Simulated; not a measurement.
# Fe2Si2O6, a composed functional: a self-consistent calculation at fixed positions

Program: an electronic-structure code (development build), plane waves with its own PAW datasets. The cell matches entry 1550517 of the Crystallography Open Database, at 1.021 times its volume per atom.

## Input

Lengths are in Å, energies in eV and positions fractional. Keys for the starting density, mixing and convergence are left out.

```yaml
crystal:
  lattice:
    - [0.0, 5.516319, 0.0]
    - [5.076262, -2.75816, 0.0]
    - [0.0, 0.0, -2.512453]
  atoms:
    - { symbol: Fe, position: [0.5, 0.5, 0.0] }
    - { symbol: Fe, position: [0.0, 0.5, 0.0] }
    - { symbol: Si, position: [0.0, 0.0, 0.0] }
    - { symbol: Si, position: [0.5, 0.0, 0.5] }
    - { symbol: O, position: [0.702, 0.0, 0.0] }
    - { symbol: O, position: [0.298, 0.0, 0.0] }
    - { symbol: O, position: [0.336, 0.672, 0.5] }
    - { symbol: O, position: [0.664, 0.328, 0.5] }
    - { symbol: O, position: [0.115, 0.23, 0.5] }
    - { symbol: O, position: [0.885, 0.77, 0.5] }
kpoints:
  mp_grid: { grid: [3, 2, 5], shift: [0, 0, 0] }
magnetization:
  spin_polarized: false
scf:
  occupations: { method: gaussian, width: 0.2792 }
hamiltonian:
  pseudopotentials: { kind: paw }
  xc: { preset: r2scan0, exx: 0.387 }
basis:
  ecutwfc: 500
```

## Result

The hybrid ran on the mesh above. Its free energy and density were then corrected to a 4×4×7 mesh, by adding the change that an r2SCAN run showed between the two meshes.

- Free energy: -13651.5667 eV per cell, -1365.1567 eV per atom (its zero depends on the PAW datasets)
- Valence electrons: 76
- k-points at the start of the run: 12
- Spin: not polarised

Electrons near each atom are the smooth valence density's integral over a sphere (radii in Å: Fe 1.40, Si 1.40, O 0.95). The spheres may overlap, only waves up to 11 Å⁻¹ are summed, and the values aren't ionic charges.

| Atom | Electrons |
|---|---|
| Fe 1 | 15.85 |
| Fe 2 | 15.85 |
| Si 3 | 8.50 |
| Si 4 | 8.78 |
| O 5 | 6.28 |
| O 6 | 6.28 |
| O 7 | 6.02 |
| O 8 | 6.02 |
| O 9 | 6.10 |
| O 10 | 6.10 |

Long-wave Fourier components of the smooth valence density, as the integral over the cell of the density times exp(-iG·r), in electrons:

| h k l | d, Å | Re | Im |
|---|---|---|---|
| 0 1 0 | 5.076 | -15.9 | 0.00 |
| 1 0 0 | 4.847 | -0.68 | 0.00 |
| 1 -1 0 | 4.847 | -0.68 | 0.00 |
| 1 1 0 | 2.885 | 1.30 | 0.00 |
| 1 -2 0 | 2.885 | 1.30 | 0.00 |
| 2 -1 0 | 2.758 | -10.2 | 0.00 |
| 0 2 0 | 2.538 | 17.4 | 0.00 |
| 0 0 1 | 2.513 | 12.3 | 0.00 |
| 2 0 0 | 2.424 | 11.8 | 0.00 |
| 2 -2 0 | 2.424 | 11.8 | 0.00 |
| 0 1 1 | 2.252 | -9.00 | 0.00 |
| 0 1 -1 | 2.252 | -9.00 | 0.00 |
| 1 0 1 | 2.231 | -3.42 | 0.00 |
| 1 0 -1 | 2.231 | -3.42 | 0.00 |

This state isn't known to be the ground state. Spin polarisation was switched off, and a magnetic state may lie much lower.
